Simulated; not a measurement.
# RbH4, r2SCAN: a self-consistent calculation at fixed positions

Program: an electronic-structure code (development build), plane waves with its own PAW datasets. The system is an isolated atom, molecule or cluster in a periodic box.

## Input

Lengths are in Å, energies in eV and positions fractional. Keys for the starting density, mixing and convergence are left out.

```yaml
crystal:
  lattice:
    - [12.464439, 0.0, 0.0]
    - [0.0, 12.752045, 0.0]
    - [0.0, 0.0, 12.370682]
  atoms:
    - { symbol: Rb, position: [0.455497008, 0.514697781, 0.526632018] }
    - { symbol: H, position: [0.656928548, 0.527500686, 0.483069935] }
    - { symbol: H, position: [0.343071452, 0.529631011, 0.345671598] }
    - { symbol: H, position: [0.402300096, 0.664666083, 0.654328402] }
    - { symbol: H, position: [0.41525336, 0.335333917, 0.616816973] }
kpoints:
  mp_grid: { grid: [1, 1, 1], shift: [0.0, 0.0, 0.0] }
magnetization:
  spin_polarized: true
scf:
  occupations: { method: gaussian, width: 0.0398 }
hamiltonian:
  pseudopotentials: { kind: paw }
  xc: r2scan
basis:
  ecutwfc: 500
```

## Result

- Free energy: -3334.2972 eV per cell, -666.8594 eV per atom (its zero depends on the PAW datasets)
- Energy extrapolated to zero smearing: -3334.2972 eV per cell
- Valence electrons: 13
- k-points at the start of the run: 1
- Spin: collinear
- Total spin moment of the cell: about 3.0 μB

Electrons near each atom are the smooth valence density's integral over a sphere (radii in Å: Rb 1.40, H 0.66). The spheres may overlap, only waves up to 11 Å⁻¹ are summed, and the values aren't ionic charges. The spin moments are the program's own, from other spheres that don't overlap.

| Atom | Electrons | Spin moment, μB |
|---|---|---|
| Rb 1 | 7.46 | 0.06 |
| H 2 | 0.49 | 0.64 |
| H 3 | 0.49 | 0.67 |
| H 4 | 0.49 | 0.64 |
| H 5 | 0.49 | 0.65 |

Long-wave Fourier components of the smooth valence density, as its integral over the cell times exp(-iG·r), in electrons:

| h k l | d, Å | Re | Im |
|---|---|---|---|
| 0 1 0 | 12.752 | -11.3 | 1.14 |
| 1 0 0 | 12.464 | -10.8 | -3.40 |
| 0 0 1 | 12.371 | -11.1 | 1.97 |
| 1 1 0 | 8.914 | 9.71 | 1.84 |
| 1 -1 0 | 8.914 | 9.17 | 3.55 |
| 0 1 1 | 8.879 | 9.81 | -1.96 |
| 0 1 -1 | 8.879 | 9.98 | 0.29 |
| 1 0 1 | 8.780 | 9.95 | 0.43 |
| 1 0 -1 | 8.780 | 8.77 | 4.46 |
| 1 1 1 | 7.232 | -8.55 | 0.00 |
| 1 1 -1 | 7.232 | -8.41 | -2.70 |
| 1 -1 1 | 7.232 | -8.59 | -1.36 |
| 1 -1 -1 | 7.232 | -8.04 | -3.92 |
| 0 2 0 | 6.376 | 7.88 | -2.00 |

This state isn't known to be the ground state.
